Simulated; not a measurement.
# Sc5Pd4Si6, r2SCAN: a self-consistent calculation at fixed positions

Program: an electronic-structure code (development build), plane waves with its own PAW datasets. The cell is strained, with displaced atoms. It was generated, and needn't be a real material.

## Input

Lengths are in Å, energies in eV and positions fractional. Keys for the starting density, mixing and convergence are left out.

```yaml
crystal:
  lattice:
    - [-2.003673, 4.895905, 6.724348]
    - [4.07346, 0.022586, 0.003743]
    - [2.057401, 4.946504, -6.744486]
  atoms:
    - { symbol: Sc, position: [0.998022, 0.999761, 0.996838] }
    - { symbol: Sc, position: [0.270409, 0.281057, 0.723765] }
    - { symbol: Sc, position: [0.735196, 0.753181, 0.275374] }
    - { symbol: Sc, position: [0.66877, 0.496977, 0.665824] }
    - { symbol: Sc, position: [0.324687, 0.487183, 0.319574] }
    - { symbol: Pd, position: [0.446111, 0.179899, 0.113347] }
    - { symbol: Pd, position: [0.904795, 0.16756, 0.567832] }
    - { symbol: Pd, position: [0.564104, 0.834462, 0.909904] }
    - { symbol: Pd, position: [0.102416, 0.845027, 0.432242] }
    - { symbol: Si, position: [0.738584, 0.37139, 0.012235] }
    - { symbol: Si, position: [0.988854, 0.363805, 0.269287] }
    - { symbol: Si, position: [0.269359, 0.659782, 0.975652] }
    - { symbol: Si, position: [0.028106, 0.649029, 0.73689] }
    - { symbol: Si, position: [0.41652, 0.901714, 0.584253] }
    - { symbol: Si, position: [0.592593, 0.0871, 0.416073] }
kpoints:
  mp_grid: { grid: [3, 5, 3], shift: [0.0, 0.5, 0.0] }
magnetization:
  spin_polarized: false
scf:
  occupations: { method: gaussian, width: 0.071 }
  lower_state_search: "off"
hamiltonian:
  pseudopotentials: { kind: paw }
  xc: r2scan
basis:
  ecutwfc: 500
```

## Result

- Free energy: -42494.3545 eV per cell, -2832.9570 eV per atom (its zero depends on the PAW datasets)
- Energy extrapolated to zero smearing: -42494.3496 eV per cell
- Valence electrons: 151
- k-points at the start of the run: 23
- Spin: not polarised

Electrons near each atom are the smooth valence density's integral over a sphere (radii in Å: Sc 1.40, Pd 1.40, Si 1.40). The spheres may overlap, only waves up to 11 Å⁻¹ are summed, and the values aren't ionic charges.

| Atom | Electrons |
|---|---|
| Sc 1 | 9.28 |
| Sc 2 | 9.47 |
| Sc 3 | 9.46 |
| Sc 4 | 9.47 |
| Sc 5 | 9.47 |
| Pd 6 | 17.40 |
| Pd 7 | 17.42 |
| Pd 8 | 17.40 |
| Pd 9 | 17.44 |
| Si 10 | 3.42 |
| Si 11 | 3.47 |
| Si 12 | 3.45 |
| Si 13 | 3.48 |
| Si 14 | 3.59 |
| Si 15 | 3.68 |

Long-wave Fourier components of the smooth valence density, as its integral over the cell times exp(-iG·r), in electrons:

| h k l | d, Å | Re | Im |
|---|---|---|---|
| 0 0 1 | 7.963 | -6.06 | -1.93 |
| 1 0 0 | 7.932 | -5.34 | 0.18 |
| 1 0 -1 | 6.736 | -23.3 | -0.49 |
| 1 0 1 | 4.921 | -37.5 | 2.97 |
| 1 0 -2 | 4.092 | 7.19 | 0.54 |
| 2 0 -1 | 4.079 | 9.29 | 0.23 |
| 0 0 2 | 3.982 | 12.5 | -1.33 |
| 2 0 0 | 3.966 | 15.3 | -1.71 |
| 0 1 0 | 3.901 | 17.0 | -1.31 |
| 1 -1 -1 | 3.897 | 14.8 | 1.92 |
| 0 1 1 | 3.778 | 12.2 | 0.04 |
| 1 -1 0 | 3.749 | 16.0 | 1.23 |
| 2 0 -2 | 3.368 | 1.68 | -0.99 |
| 1 1 0 | 3.296 | 3.41 | 2.07 |

This state isn't known to be the ground state.
